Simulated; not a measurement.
# Te4Sc3, PBE: a self-consistent calculation at fixed positions

Program: an electronic-structure code (development build), plane waves with its own PAW datasets. The cell is a crystal's, with a point defect. It was generated, and needn't be a real material.

## Input

Lengths are in Å, energies in eV and positions fractional. Keys for the starting density, mixing and convergence are left out.

```yaml
crystal:
  lattice:
    - [6.924547, 0.060767, -0.026238]
    - [0.060767, 6.849699, 0.399794]
    - [-0.013119, 0.199897, 3.674205]
  atoms:
    - { symbol: Te, position: [0.265512, 0.235617, 0.482412] }
    - { symbol: Te, position: [0.239397, 0.759746, 0.526771] }
    - { symbol: Te, position: [0.763549, 0.227799, 0.504852] }
    - { symbol: Te, position: [0.729695, 0.739188, 0.50413] }
    - { symbol: Sc, position: [0.992472, 0.992089, 0.972302] }
    - { symbol: Sc, position: [0.017083, 0.515009, 0.001762] }
    - { symbol: Sc, position: [0.47647, 0.488112, 0.014931] }
kpoints:
  mp_grid: { grid: [3, 3, 5], shift: [0.5, 0.0, 0.0] }
magnetization:
  spin_polarized: false
scf:
  occupations: { method: fermi_dirac }
  lower_state_search: "off"
hamiltonian:
  pseudopotentials: { kind: paw }
  xc: pbe
basis:
  ecutwfc: 420
```

## Result

- Free energy: -34332.6009 eV per cell, -4904.6573 eV per atom (its zero depends on the PAW datasets)
- Energy extrapolated to zero smearing: -34332.5128 eV per cell
- Valence electrons: 97
- k-points at the start of the run: 23
- Spin: not polarised

Electrons near each atom are the smooth valence density's integral over a sphere (radii in Å: Te 1.40, Sc 1.40). The spheres may overlap, only waves up to 11 Å⁻¹ are summed, and the values aren't ionic charges.

| Atom | Electrons |
|---|---|
| Te 1 | 14.25 |
| Te 2 | 14.30 |
| Te 3 | 14.22 |
| Te 4 | 14.20 |
| Sc 5 | 9.59 |
| Sc 6 | 9.57 |
| Sc 7 | 9.54 |

Long-wave Fourier components of the smooth valence density, as its integral over the cell times exp(-iG·r), in electrons:

| h k l | d, Å | Re | Im |
|---|---|---|---|
| 1 0 0 | 6.923 | 8.66 | -2.07 |
| 0 1 0 | 6.817 | -6.40 | 0.81 |
| 1 1 0 | 4.903 | 8.64 | 2.88 |
| 1 -1 0 | 4.814 | 8.60 | 0.33 |
| 0 0 1 | 3.656 | -21.8 | 1.78 |
| 2 0 0 | 3.462 | -20.8 | 1.01 |
| 0 2 0 | 3.409 | -20.4 | -4.51 |
| 0 1 1 | 3.385 | -12.3 | 2.46 |
| 1 0 -1 | 3.245 | 7.59 | -3.53 |
| 1 0 1 | 3.221 | 7.23 | 0.43 |
| 2 1 0 | 3.110 | -0.50 | 1.07 |
| 0 1 -1 | 3.081 | -5.79 | -1.40 |
| 1 2 0 | 3.080 | 10.4 | -2.43 |
| 2 -1 0 | 3.064 | -15.4 | 0.16 |

This state isn't known to be the ground state.
